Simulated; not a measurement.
# Ga4Cl8H4, r2SCAN: a self-consistent calculation at fixed positions

Program: an electronic-structure code (development build), plane waves with its own PAW datasets. The cell is disordered. It was generated, and needn't be a real material.

## Input

Lengths are in Å, energies in eV and positions fractional. Keys for the starting density, mixing and convergence are left out.

```yaml
crystal:
  lattice:
    - [6.278213, 0.144699, -1.376662]
    - [-0.430943, 8.265033, 0.109109]
    - [0.679002, 0.980906, 7.426079]
  atoms:
    - { symbol: Ga, position: [0.451714, 0.986441, 0.246181] }
    - { symbol: Ga, position: [0.159055, 0.837441, 0.797538] }
    - { symbol: Ga, position: [0.848448, 0.082418, 0.969765] }
    - { symbol: Ga, position: [0.618986, 0.76133, 0.651641] }
    - { symbol: Cl, position: [0.111285, 0.335105, 0.625221] }
    - { symbol: Cl, position: [0.724737, 0.326241, 0.236442] }
    - { symbol: Cl, position: [0.502423, 0.647131, 0.091826] }
    - { symbol: Cl, position: [0.243179, 0.343786, 0.211863] }
    - { symbol: Cl, position: [0.91976, 0.497261, 0.907905] }
    - { symbol: Cl, position: [0.218209, 0.652011, 0.390309] }
    - { symbol: Cl, position: [0.941611, 0.945919, 0.392728] }
    - { symbol: Cl, position: [0.614025, 0.380008, 0.606613] }
    - { symbol: H, position: [0.46843, 0.170768, 0.827042] }
    - { symbol: H, position: [0.246064, 0.17002, 0.969455] }
    - { symbol: H, position: [0.248381, 0.12232, 0.470775] }
    - { symbol: H, position: [0.879572, 0.61709, 0.202834] }
kpoints:
  mp_grid: { grid: [3, 3, 3], shift: [0.5, 0.5, 0.5] }
magnetization:
  spin_polarized: false
scf:
  occupations: { method: methfessel_paxton, width: 0.0961 }
  lower_state_search: "off"
hamiltonian:
  pseudopotentials: { kind: paw }
  xc: r2scan
basis:
  ecutwfc: 500
```

## Result

- Free energy: -23884.2703 eV per cell, -1492.7669 eV per atom (its zero depends on the PAW datasets)
- Energy extrapolated to zero smearing: -23884.2679 eV per cell
- Valence electrons: 112
- k-points at the start of the run: 14
- Spin: not polarised

Electrons near each atom are the smooth valence density's integral over a sphere (radii in Å: Ga 1.40, Cl 1.28, H 0.66). The spheres may overlap, only waves up to 11 Å⁻¹ are summed, and the values aren't ionic charges.

| Atom | Electrons |
|---|---|
| Ga 1 | 11.38 |
| Ga 2 | 11.37 |
| Ga 3 | 11.35 |
| Ga 4 | 11.36 |
| Cl 5 | 5.95 |
| Cl 6 | 5.98 |
| Cl 7 | 6.04 |
| Cl 8 | 5.94 |
| Cl 9 | 6.01 |
| Cl 10 | 6.03 |
| Cl 11 | 6.09 |
| Cl 12 | 5.97 |
| H 13 | 0.41 |
| H 14 | 0.42 |
| H 15 | 0.37 |
| H 16 | 0.32 |

Long-wave Fourier components of the smooth valence density, as its integral over the cell times exp(-iG·r), in electrons:

| h k l | d, Å | Re | Im |
|---|---|---|---|
| 0 1 0 | 8.196 | 7.96 | 7.06 |
| 0 0 1 | 7.397 | 2.63 | -0.63 |
| 1 0 0 | 6.382 | -1.35 | 2.01 |
| 0 1 1 | 5.905 | -6.27 | -9.62 |
| 0 1 -1 | 5.154 | 17.6 | -1.97 |
| 1 0 -1 | 5.139 | 11.6 | -6.95 |
| 1 -1 0 | 5.072 | -6.05 | 8.90 |
| 1 1 0 | 5.000 | 7.62 | -7.19 |
| 1 -1 -1 | 4.579 | -8.84 | -5.28 |
| 1 0 1 | 4.574 | 2.07 | 17.1 |
| 1 1 -1 | 4.160 | 2.18 | -6.47 |
| 1 1 1 | 4.125 | 13.4 | 5.47 |
| 0 2 0 | 4.098 | -1.25 | 12.4 |
| 1 -1 1 | 3.875 | -3.54 | 10.5 |

This state isn't known to be the ground state.
